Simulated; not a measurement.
# LaWSn3, BLYP +U: a self-consistent calculation at fixed positions

Program: an electronic-structure code (development build), plane waves with its own PAW datasets. The cell is a known structure type with other elements put in, at an estimated volume. It was generated, and needn't be a real material.

## Input

Lengths are in Å, energies in eV and positions fractional. Keys for the starting density, mixing and convergence are left out.

```yaml
crystal:
  lattice:
    - [0.0, 4.75593944, 0.0]
    - [4.75593944, 0.0, 0.0]
    - [2.37796972, 2.37796972, -5.43164041]
  atoms:
    - { symbol: La, position: [0.0, 0.0, 0.0] }
    - { symbol: W, position: [0.6636, 0.6636, 0.6728] }
    - { symbol: Sn, position: [0.43307, 0.43307, 0.13386] }
    - { symbol: Sn, position: [0.75686, 0.25686, 0.48628] }
    - { symbol: Sn, position: [0.25686, 0.75686, 0.48628] }
kpoints:
  mp_grid: { grid: [4, 4, 4], shift: [0.0, 0.0, 0.0] }
magnetization:
  spin_polarized: false
scf:
  occupations: { method: cold, width: 0.0114 }
  lower_state_search: "off"
hamiltonian:
  pseudopotentials: { kind: paw }
  xc: blyp
  hubbard:
    projectors: all-electron-ortho-atomic
    sites: [{ species: W, l: d, u_eff: 2.26 }]
basis:
  ecutwfc: 420
```

## Result

- Free energy: -34795.7601 eV per cell, -6959.1520 eV per atom (its zero depends on the PAW datasets)
- Energy extrapolated to zero smearing: -34795.7599 eV per cell
- Valence electrons: 67
- k-points at the start of the run: 13
- Spin: not polarised

Electrons near each atom are the smooth valence density's integral over a sphere (radii in Å: La 1.40, W 1.40, Sn 1.40). The spheres may overlap, only waves up to 11 Å⁻¹ are summed, and the values aren't ionic charges.

| Atom | Electrons |
|---|---|
| La 1 | 8.18 |
| W 2 | 12.77 |
| Sn 3 | 12.57 |
| Sn 4 | 12.56 |
| Sn 5 | 12.56 |

Eigenvalues of the Hubbard occupation matrices (for one spin):

- W 2 5d: 0.48 0.48 0.60 0.61 0.62

Long-wave Fourier components of the smooth valence density, as its integral over the cell times exp(-iG·r), in electrons:

| h k l | d, Å | Re | Im |
|---|---|---|---|
| 0 0 1 | 5.432 | -12.9 | -0.53 |
| 0 1 0 | 4.357 | -8.48 | 4.52 |
| 0 1 1 | 4.357 | -8.48 | -4.52 |
| 1 0 0 | 4.357 | -8.48 | 4.52 |
| 1 0 1 | 4.357 | -8.48 | -4.52 |
| 1 1 1 | 3.363 | 4.10 | 0.00 |
| 1 -1 0 | 3.363 | 4.10 | 0.00 |
| 0 1 2 | 2.881 | 8.31 | 7.17 |
| 0 1 -1 | 2.881 | 8.31 | -7.17 |
| 1 0 2 | 2.881 | 8.31 | 7.17 |
| 1 0 -1 | 2.881 | 8.31 | -7.17 |
| 1 1 0 | 2.859 | 21.2 | -1.62 |
| 1 1 2 | 2.859 | 21.2 | 1.62 |
| 1 -1 1 | 2.859 | 21.2 | 1.62 |

This state isn't known to be the ground state.
